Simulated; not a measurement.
# C2B5Li4Rh3La, a composed functional: a self-consistent calculation at fixed positions

Program: an electronic-structure code (development build), plane waves with its own PAW datasets. The cell is a stack of two films. It was generated, and needn't be a real material.

## Input

Lengths are in Å, energies in eV and positions fractional. Keys for the starting density, mixing and convergence are left out.

```yaml
crystal:
  lattice:
    - [4.21354, -0.042432, -0.062005]
    - [0.066346, -6.629122, 0.039874]
    - [-0.121526, -0.049981, 8.343987]
  atoms:
    - { symbol: C, position: [0.408099, 0.738517, 0.089287] }
    - { symbol: C, position: [0.93745, 0.303342, 0.34743] }
    - { symbol: B, position: [0.688821, 0.592547, 0.055661] }
    - { symbol: B, position: [0.886001, 0.500212, 0.192231] }
    - { symbol: B, position: [0.176056, 0.582262, 0.054436] }
    - { symbol: B, position: [0.922649, 0.477932, 0.465971] }
    - { symbol: Li, position: [0.388929, 0.044389, 0.336322] }
    - { symbol: Li, position: [0.883711, 0.023511, 0.073126] }
    - { symbol: Li, position: [0.916257, 0.729718, 0.349207] }
    - { symbol: Li, position: [0.413641, 0.310469, 0.062591] }
    - { symbol: Rh, position: [0.42924, 0.939327, 0.845704] }
    - { symbol: Rh, position: [0.421231, 0.445753, 0.839013] }
    - { symbol: Rh, position: [0.919028, 0.688408, 0.675347] }
    - { symbol: La, position: [0.902908, 0.198396, 0.691572] }
    - { symbol: B, position: [0.44489, 0.685253, 0.681807] }
kpoints:
  mp_grid: { grid: [4, 3, 2], shift: [0.5, 0.5, 0.5] }
magnetization:
  spin_polarized: false
scf:
  occupations: { method: gaussian, width: 0.0278 }
  lower_state_search: "off"
hamiltonian:
  pseudopotentials: { kind: paw }
  xc: { exchange: rpw86, correlation: pbe }
basis:
  ecutwfc: 420
```

## Result

- Free energy: -27767.3886 eV per cell, -1851.1592 eV per atom (its zero depends on the PAW datasets)
- Energy extrapolated to zero smearing: -27767.3864 eV per cell
- Valence electrons: 97
- k-points at the start of the run: 12
- Spin: not polarised

Electrons near each atom are the smooth valence density's integral over a sphere (radii in Å: C 1.06, B 1.15, Li 1.40, Rh 1.40, La 1.40). The spheres may overlap, only waves up to 11 Å⁻¹ are summed, and the values aren't ionic charges.

| Atom | Electrons |
|---|---|
| C 1 | 4.00 |
| C 2 | 3.71 |
| B 3 | 3.45 |
| B 4 | 3.19 |
| B 5 | 3.33 |
| B 6 | 2.97 |
| Li 7 | 2.37 |
| Li 8 | 2.46 |
| Li 9 | 3.02 |
| Li 10 | 3.53 |
| Rh 11 | 16.14 |
| Rh 12 | 16.46 |
| Rh 13 | 16.33 |
| La 14 | 8.26 |
| B 15 | 2.93 |

Long-wave Fourier components of the smooth valence density, as its integral over the cell times exp(-iG·r), in electrons:

| h k l | d, Å | Re | Im |
|---|---|---|---|
| 0 0 1 | 8.341 | 12.2 | 35.4 |
| 0 1 0 | 6.628 | -11.6 | 10.5 |
| 0 1 1 | 5.221 | -6.42 | -1.19 |
| 0 1 -1 | 5.158 | 8.08 | 1.02 |
| 1 0 0 | 4.212 | -5.21 | -0.79 |
| 0 0 2 | 4.170 | -19.4 | 5.76 |
| 1 0 -1 | 3.805 | -26.4 | -3.04 |
| 1 0 1 | 3.716 | -20.2 | -20.7 |
| 1 1 0 | 3.588 | -7.09 | 0.06 |
| 0 1 2 | 3.550 | 10.3 | 3.02 |
| 1 -1 0 | 3.522 | -3.46 | -4.78 |
| 0 1 -2 | 3.510 | -9.55 | -7.88 |
| 1 1 -1 | 3.318 | 12.3 | 1.66 |
| 0 2 0 | 3.314 | 4.46 | 1.53 |

This state isn't known to be the ground state.
